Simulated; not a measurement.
# Tl4O4Ni2, r2SCAN +U: a self-consistent calculation at fixed positions

Program: an electronic-structure code (development build), plane waves with its own PAW datasets. The cell is a known structure type with other elements put in, at an estimated volume. It was generated, and needn't be a real material.

## Input

Lengths are in Å, energies in eV and positions fractional. Keys for the starting density, mixing and convergence are left out.

```yaml
crystal:
  lattice:
    - [1.59391481, 2.76074278, 0.0]
    - [4.78174242, -2.76074278, 0.0]
    - [-1.59391381, 0.92024793, 8.78259868]
  atoms:
    - { symbol: Tl, position: [0.0, 0.2137, 0.6411] }
    - { symbol: Tl, position: [0.5, 0.7137, 0.6411] }
    - { symbol: Tl, position: [0.0, 0.7863, 0.3589] }
    - { symbol: Tl, position: [0.5, 0.2863, 0.3589] }
    - { symbol: O, position: [0.0, 0.3762, 0.1286] }
    - { symbol: O, position: [0.5, 0.8762, 0.1286] }
    - { symbol: O, position: [0.0, 0.6238, 0.8714] }
    - { symbol: O, position: [0.5, 0.1238, 0.8714] }
    - { symbol: Ni, position: [0.0, 0.0, 0.0] }
    - { symbol: Ni, position: [0.5, 0.5, 0.0] }
kpoints:
  mp_grid: { grid: [6, 4, 2], shift: [0.5, 0.0, 0.5] }
magnetization:
  spin_polarized: true
scf:
  occupations: { method: fermi_dirac, width: 0.0218 }
hamiltonian:
  pseudopotentials: { kind: paw }
  xc: r2scan
  hubbard:
    projectors: all-electron-ortho-atomic
    sites: [{ species: Ni, l: d, u_eff: 3.27 }]
basis:
  ecutwfc: 500
```

## Result

- Free energy: -59792.1747 eV per cell, -5979.2175 eV per atom (its zero depends on the PAW datasets)
- Energy extrapolated to zero smearing: -59792.1708 eV per cell
- Valence electrons: 112
- k-points at the start of the run: 24 (the crystal's symmetry wasn't imposed)
- Spin: collinear
- Total spin moment of the cell: about 0.0 μB

Electrons near each atom are the smooth valence density's integral over a sphere (radii in Å: Tl 1.40, O 0.95, Ni 1.38). The spheres may overlap, only waves up to 11 Å⁻¹ are summed, and the values aren't ionic charges. The spin moments are the program's own, from other spheres that don't overlap.

| Atom | Electrons | Spin moment, μB |
|---|---|---|
| Tl 1 | 11.31 | 0.00 |
| Tl 2 | 11.31 | 0.00 |
| Tl 3 | 11.31 | 0.00 |
| Tl 4 | 11.31 | 0.00 |
| O 5 | 5.57 | -0.05 |
| O 6 | 5.57 | 0.05 |
| O 7 | 5.57 | -0.05 |
| O 8 | 5.57 | 0.05 |
| Ni 9 | 17.21 | -1.67 |
| Ni 10 | 17.21 | 1.67 |

Long-wave Fourier components of the smooth valence density, as its integral over the cell times exp(-iG·r), in electrons:

| h k l | d, Å | Re | Im |
|---|---|---|---|
| 0 0 1 | 8.783 | 20.7 | 0.00 |
| 0 0 2 | 4.391 | 22.5 | 0.00 |
| 0 0 3 | 2.928 | 36.6 | 0.00 |
| 1 -1 0 | 2.746 | 19.4 | 0.00 |
| 1 1 0 | 2.746 | 19.4 | 0.00 |
| 0 2 -1 | 2.746 | 19.4 | 0.00 |
| 1 -1 1 | 2.702 | 3.75 | 0.00 |
| 1 1 -1 | 2.702 | 3.75 | 0.00 |
| 0 2 0 | 2.702 | 3.75 | 0.00 |
| 1 -1 -1 | 2.546 | 22.7 | 0.00 |
| 1 1 1 | 2.546 | 22.7 | 0.00 |
| 0 2 -2 | 2.546 | 22.7 | 0.00 |
| 1 -1 2 | 2.446 | 54.9 | 0.00 |
| 1 1 -2 | 2.446 | 54.9 | 0.00 |

This state isn't known to be the ground state.
